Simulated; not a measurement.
# B3C2Y2, r2SCAN: a self-consistent calculation at fixed positions

Program: an electronic-structure code (development build), plane waves with its own PAW datasets. The cell is strained, with displaced atoms. It was generated, and needn't be a real material.

## Input

Lengths are in Å, energies in eV and positions fractional. Keys for the starting density, mixing and convergence are left out.

```yaml
crystal:
  lattice:
    - [3.399436, -0.007226, 0.049523]
    - [1.714324, -6.921573, -0.004882]
    - [-0.05281, -0.015639, -3.725173]
  atoms:
    - { symbol: B, position: [0.988511, 0.986281, 0.000832] }
    - { symbol: C, position: [0.147807, 0.769352, 0.03163] }
    - { symbol: C, position: [0.931026, 0.192474, 0.00151] }
    - { symbol: B, position: [0.210209, 0.585666, 0.976706] }
    - { symbol: B, position: [0.8039, 0.429296, 0.992659] }
    - { symbol: "Y", position: [0.356769, 0.274055, 0.489441] }
    - { symbol: "Y", position: [0.607991, 0.738548, 0.566904] }
kpoints:
  mp_grid: { grid: [6, 3, 5], shift: [0.5, 0.5, 0.0] }
magnetization:
  spin_polarized: false
scf:
  occupations: { method: fermi_dirac, width: 0.0261 }
  lower_state_search: "off"
hamiltonian:
  pseudopotentials: { kind: paw }
  xc: r2scan
basis:
  ecutwfc: 500
```

## Result

- Free energy: -8694.8220 eV per cell, -1242.1174 eV per atom (its zero depends on the PAW datasets)
- Energy extrapolated to zero smearing: -8694.8177 eV per cell
- Valence electrons: 39
- k-points at the start of the run: 45
- Spin: not polarised

Electrons near each atom are the smooth valence density's integral over a sphere (radii in Å: B 1.15, C 1.06, Y 1.40). The spheres may overlap, only waves up to 11 Å⁻¹ are summed, and the values aren't ionic charges.

| Atom | Electrons |
|---|---|
| B 1 | 3.54 |
| C 2 | 4.55 |
| C 3 | 4.18 |
| B 4 | 3.75 |
| B 5 | 3.01 |
| Y 6 | 8.97 |
| Y 7 | 9.08 |

Long-wave Fourier components of the smooth valence density, as its integral over the cell times exp(-iG·r), in electrons:

| h k l | d, Å | Re | Im |
|---|---|---|---|
| 0 1 0 | 6.918 | -2.42 | 0.73 |
| 0 0 1 | 3.724 | -1.25 | 2.03 |
| 0 2 0 | 3.459 | -13.1 | -0.18 |
| 1 1 0 | 3.304 | -0.86 | -0.88 |
| 1 0 0 | 3.297 | -1.64 | -1.90 |
| 0 1 1 | 3.291 | -0.98 | 0.37 |
| 0 1 -1 | 3.267 | 3.74 | 1.33 |
| 1 2 0 | 2.742 | 5.87 | 0.80 |
| 1 -1 0 | 2.730 | 5.03 | 1.75 |
| 0 2 1 | 2.545 | 7.12 | -2.51 |
| 0 2 -1 | 2.523 | 5.91 | -0.66 |
| 1 0 -1 | 2.506 | 11.5 | 1.42 |
| 1 1 -1 | 2.504 | 7.70 | 0.94 |
| 1 1 1 | 2.440 | 10.6 | -1.15 |

This state isn't known to be the ground state.
